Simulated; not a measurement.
# OsCl2, a composed functional: a self-consistent calculation at fixed positions

Program: an electronic-structure code (development build), plane waves with its own PAW datasets. The cell is a known structure type with other elements put in, then strained and with its atoms displaced. It was generated, and needn't be a real material.

## Input

Lengths are in Å, energies in eV and positions fractional. Keys for the starting density, mixing and convergence are left out.

```yaml
crystal:
  lattice:
    - [1.133625, -1.623561, -3.312224]
    - [-0.019532, 1.954166, -3.311218]
    - [5.326089, 1.591173, 3.330998]
  atoms:
    - { symbol: Os, position: [0.014462, 0.998611, 0.997647] }
    - { symbol: Cl, position: [0.241192, 0.248205, 0.745987] }
    - { symbol: Cl, position: [0.759914, 0.764634, 0.266378] }
kpoints:
  mp_grid: { grid: [3, 3, 2], shift: [0, 0, 0] }
magnetization:
  spin_polarized: false
scf:
  occupations: { method: gaussian, width: 0.0182 }
hamiltonian:
  pseudopotentials: { kind: paw }
  xc:
    exchange: hjs_pbesol
    correlation: pbesol
    exx: { coeff: 0.204, omega: 0.218 }
basis:
  ecutwfc: 420
```

## Result

The hybrid ran on the mesh above. Its free energy and density were then corrected to a 6×6×3 mesh, by adding the change that a PBEsol run showed between the two meshes.

- Free energy: -13409.6132 eV per cell, -4469.8711 eV per atom (its zero depends on the PAW datasets)
- Valence electrons: 30
- k-points at the start of the run: 10
- Spin: not polarised

Electrons near each atom are the smooth valence density's integral over a sphere (radii in Å: Os 1.40, Cl 1.28). The spheres may overlap, only waves up to 11 Å⁻¹ are summed, and the values aren't ionic charges.

| Atom | Electrons |
|---|---|
| Os 1 | 14.22 |
| Cl 2 | 6.11 |
| Cl 3 | 6.09 |

Long-wave Fourier components of the smooth valence density, as its integral over the cell times exp(-iG·r), in electrons:

| h k l | d, Å | Re | Im |
|---|---|---|---|
| 0 0 1 | 6.049 | 12.9 | 0.22 |
| 1 1 -1 | 3.313 | 9.47 | -0.96 |
| 1 0 0 | 3.241 | 10.1 | -0.88 |
| 0 1 0 | 3.208 | 9.97 | 0.08 |
| 1 1 0 | 3.139 | 2.15 | -0.46 |
| 0 1 -1 | 3.104 | 2.14 | -0.05 |
| 1 0 -1 | 3.078 | 2.09 | -1.26 |
| 0 0 2 | 3.025 | 2.27 | 0.83 |
| 1 1 -2 | 2.718 | 13.8 | -0.72 |
| 1 0 1 | 2.677 | 13.5 | -0.84 |
| 0 1 1 | 2.624 | 13.1 | -0.23 |
| 0 1 -2 | 2.462 | 7.54 | -0.15 |
| 1 1 1 | 2.450 | 7.95 | -0.54 |
| 1 0 -2 | 2.422 | 7.26 | -0.85 |

This state isn't known to be the ground state.
